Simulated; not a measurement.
# Cs2La2Zn2Te6, PBE: a self-consistent calculation at fixed positions

Program: an electronic-structure code (development build), plane waves with its own PAW datasets. The cell is a slab in vacuum. It was generated, and needn't be a real material.

## Input

Lengths are in Å, energies in eV and positions fractional. Keys for the starting density, mixing and convergence are left out.

```yaml
crystal:
  lattice:
    - [4.588143, 0.0, 0.0]
    - [0.266891, -12.294061, 0.0]
    - [0.0, 0.0, 24.22056658]
  atoms:
    - { symbol: Cs, position: [0.822306, 0.752536, 0.37423137] }
    - { symbol: Cs, position: [0.277818, 0.251933, 0.36459073] }
    - { symbol: La, position: [0.3101, 0.011033, 0.54964113] }
    - { symbol: La, position: [0.284502, 0.502398, 0.5489535] }
    - { symbol: Zn, position: [0.80675, 0.763865, 0.57193212] }
    - { symbol: Zn, position: [0.804143, 0.259865, 0.52204602] }
    - { symbol: Te, position: [0.784364, 0.946855, 0.63311179] }
    - { symbol: Te, position: [0.804782, 0.444378, 0.45462847] }
    - { symbol: Te, position: [0.796926, 0.078302, 0.45356934] }
    - { symbol: Te, position: [0.815669, 0.567017, 0.63540927] }
    - { symbol: Te, position: [0.299784, 0.76171, 0.50529681] }
    - { symbol: Te, position: [0.290571, 0.251583, 0.59002736] }
kpoints:
  mp_grid: { grid: [4, 2, 1], shift: [0.0, 0.0, 0.0] }
magnetization:
  spin_polarized: false
scf:
  occupations: { method: fermi_dirac }
hamiltonian:
  pseudopotentials: { kind: paw }
  xc: pbe
basis:
  ecutwfc: 420
efield:
  axis: 3
  dipole_correction: true
```

## Result

- Free energy: -72370.8484 eV per cell, -6030.9040 eV per atom (its zero depends on the PAW datasets)
- Energy extrapolated to zero smearing: -72370.7998 eV per cell
- Valence electrons: 160
- k-points at the start of the run: 6
- Spin: not polarised

Electrons near each atom are the smooth valence density's integral over a sphere (radii in Å: Cs 1.40, La 1.40, Zn 1.40, Te 1.40). The spheres may overlap, only waves up to 11 Å⁻¹ are summed, and the values aren't ionic charges.

| Atom | Electrons |
|---|---|
| Cs 1 | 6.67 |
| Cs 2 | 6.68 |
| La 3 | 8.16 |
| La 4 | 8.13 |
| Zn 5 | 11.04 |
| Zn 6 | 11.03 |
| Te 7 | 14.15 |
| Te 8 | 14.15 |
| Te 9 | 14.15 |
| Te 10 | 14.09 |
| Te 11 | 14.17 |
| Te 12 | 14.13 |

Long-wave Fourier components of the smooth valence density, as the integral over the cell of the density times exp(-iG·r), in electrons:

| h k l | d, Å | Re | Im |
|---|---|---|---|
| 0 0 1 | 24.221 | -136 | 24.5 |
| 0 1 0 | 12.294 | 0.88 | -1.84 |
| 0 0 2 | 12.110 | 78.3 | -36.4 |
| 0 1 1 | 10.963 | -8.79 | 4.12 |
| 0 1 -1 | 10.963 | 7.20 | 2.72 |
| 0 1 2 | 8.627 | 11.1 | -7.80 |
| 0 1 -2 | 8.627 | -10.2 | -5.04 |
| 0 0 3 | 8.073 | -20.2 | 31.0 |
| 0 1 3 | 6.748 | -6.97 | 9.13 |
| 0 1 -3 | 6.748 | 7.42 | 5.46 |
| 0 2 0 | 6.147 | -7.06 | 0.08 |
| 0 0 4 | 6.055 | -11.8 | -13.6 |
| 0 2 1 | 5.958 | 7.94 | 9.49 |
| 0 2 -1 | 5.958 | 7.85 | -10.7 |

This state isn't known to be the ground state.
